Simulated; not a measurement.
# EuF2, PBE +U with spin-orbit coupling: a self-consistent calculation at fixed positions

Program: an electronic-structure code (development build), plane waves with its own PAW datasets. The cell is a known structure type with other elements put in, at an estimated volume. It was generated, and needn't be a real material.

## Input

Lengths are in Å, energies in eV and positions fractional. Keys for the starting density, mixing and convergence are left out.

```yaml
crystal:
  lattice:
    - [0.0, 2.96998349, 2.96998349]
    - [2.96998349, 0.0, 2.96998349]
    - [2.96998349, 2.96998349, 0.0]
  atoms:
    - { symbol: Eu, position: [0.0, 0.0, 0.0] }
    - { symbol: F, position: [0.25, 0.25, 0.25] }
    - { symbol: F, position: [0.75, 0.75, 0.75] }
kpoints:
  mp_grid: { grid: [5, 5, 5], shift: [0.0, 0.0, 0.0] }
magnetization:
  noncollinear: true
  spin_orbit: true
scf:
  occupations: { method: fermi_dirac }
hamiltonian:
  pseudopotentials: { kind: paw_fr }
  xc: pbe
  hubbard:
    projectors: all-electron-ortho-atomic
    sites: [{ species: Eu, l: f, u: 5.51, j: 0.64 }]
basis:
  ecutwfc: 420
```

## Result

- Free energy: -10393.1159 eV per cell, -3464.3720 eV per atom (its zero depends on the PAW datasets)
- Energy extrapolated to zero smearing: -10393.0420 eV per cell
- Valence electrons: 31
- k-points at the start of the run: 63 (the crystal's symmetry wasn't imposed)
- Spin: spinor wavefunctions, with every site's spin moment under 0.01 μB

Electrons near each atom are the smooth valence density's integral over a sphere (radii in Å: Eu 1.40, F 0.96). The spheres may overlap, only waves up to 11 Å⁻¹ are summed, and the values aren't ionic charges.

| Atom | Electrons |
|---|---|
| Eu 1 | 14.58 |
| F 2 | 6.70 |
| F 3 | 6.70 |

Eigenvalues of the Hubbard occupation matrices (spin and orbital together):

- Eu 1 4f: 0.00 0.00 0.00 0.00 0.01 0.01 0.26 0.26 1.00 1.00 1.00 1.00 1.00 1.00

Long-wave Fourier components of the smooth valence density, as its integral over the cell times exp(-iG·r), in electrons:

| h k l | d, Å | Re | Im |
|---|---|---|---|
| 0 0 1 | 3.429 | 10.7 | 0.00 |
| 0 1 0 | 3.429 | 10.7 | 0.00 |
| 1 0 0 | 3.429 | 10.7 | 0.00 |
| 1 1 1 | 3.429 | 10.7 | 0.00 |
| 0 1 1 | 2.970 | -1.37 | 0.00 |
| 1 0 1 | 2.970 | -1.35 | 0.00 |
| 1 1 0 | 2.970 | -1.37 | 0.00 |
| 0 1 -1 | 2.100 | 14.9 | 0.00 |
| 1 0 -1 | 2.100 | 14.9 | 0.00 |
| 1 1 2 | 2.100 | 14.9 | 0.00 |
| 1 2 1 | 2.100 | 14.9 | 0.00 |
| 1 -1 0 | 2.100 | 14.9 | 0.00 |
| 2 1 1 | 2.100 | 14.9 | 0.00 |
| 0 1 2 | 1.791 | 4.90 | 0.00 |

A later search on this cell and these settings reached a lower state, so the state above isn't the ground state.
